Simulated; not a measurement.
# Zn6Se6, PBE: a self-consistent calculation at fixed positions

Program: an electronic-structure code (development build), plane waves with its own PAW datasets. The cell is a slab in vacuum. It was generated, and needn't be a real material.

## Input

Lengths are in Å, energies in eV and positions fractional. Keys for the starting density, mixing and convergence are left out.

```yaml
crystal:
  lattice:
    - [3.935024, 0.0, 0.0]
    - [1.626283, 7.301077, 0.0]
    - [0.0, 0.0, 26.82754391]
  atoms:
    - { symbol: Zn, position: [0.566908, 0.191478, 0.42301019] }
    - { symbol: Zn, position: [0.919936, 0.46009, 0.53323265] }
    - { symbol: Zn, position: [0.246703, 0.661321, 0.64932745] }
    - { symbol: Zn, position: [0.857258, 0.649817, 0.39714759] }
    - { symbol: Zn, position: [0.227253, 0.872191, 0.50225145] }
    - { symbol: Zn, position: [0.548759, 0.118068, 0.63388768] }
    - { symbol: Se, position: [0.467293, 0.458402, 0.37575158] }
    - { symbol: Se, position: [0.791787, 0.730187, 0.49597725] }
    - { symbol: Se, position: [0.159928, 0.984316, 0.60199863] }
    - { symbol: Se, position: [0.738579, 0.936727, 0.35067256] }
    - { symbol: Se, position: [0.146847, 0.185612, 0.48238303] }
    - { symbol: Se, position: [0.373304, 0.42994, 0.59054853] }
kpoints:
  mp_grid: { grid: [5, 3, 1], shift: [0.5, 0.5, 0.0] }
magnetization:
  spin_polarized: false
scf:
  occupations: { method: fermi_dirac }
hamiltonian:
  pseudopotentials: { kind: paw }
  xc: pbe
basis:
  ecutwfc: 420
```

## Result

- Free energy: -52730.7774 eV per cell, -4394.2315 eV per atom (its zero depends on the PAW datasets)
- Energy extrapolated to zero smearing: -52730.7131 eV per cell
- Valence electrons: 168
- k-points at the start of the run: 8
- Spin: not polarised

Electrons near each atom are the smooth valence density's integral over a sphere (radii in Å: Zn 1.40, Se 1.40). The spheres may overlap, only waves up to 11 Å⁻¹ are summed, and the values aren't ionic charges.

| Atom | Electrons |
|---|---|
| Zn 1 | 11.31 |
| Zn 2 | 11.51 |
| Zn 3 | 11.04 |
| Zn 4 | 11.24 |
| Zn 5 | 11.63 |
| Zn 6 | 11.30 |
| Se 7 | 15.04 |
| Se 8 | 15.41 |
| Se 9 | 15.13 |
| Se 10 | 14.74 |
| Se 11 | 15.18 |
| Se 12 | 15.16 |

Long-wave Fourier components of the smooth valence density, as its integral over the cell times exp(-iG·r), in electrons:

| h k l | d, Å | Re | Im |
|---|---|---|---|
| 0 0 1 | 26.828 | -137 | 0.19 |
| 0 0 2 | 13.414 | 64.7 | -1.30 |
| 0 0 3 | 8.943 | 5.01 | 2.98 |
| 0 1 0 | 7.301 | 1.34 | 3.90 |
| 0 1 1 | 7.045 | 2.42 | -0.11 |
| 0 1 -1 | 7.045 | -2.12 | -2.83 |
| 0 0 4 | 6.707 | -35.2 | -3.65 |
| 0 1 2 | 6.413 | -5.59 | -6.04 |
| 0 1 -2 | 6.413 | 0.55 | 0.78 |
| 0 1 3 | 5.655 | 3.01 | 5.76 |
| 0 1 -3 | 5.655 | 0.35 | -1.43 |
| 0 0 5 | 5.365 | 20.0 | 1.92 |
| 0 1 4 | 4.939 | 7.03 | 7.98 |
| 0 1 -4 | 4.939 | 1.09 | 3.24 |

This state isn't known to be the ground state.
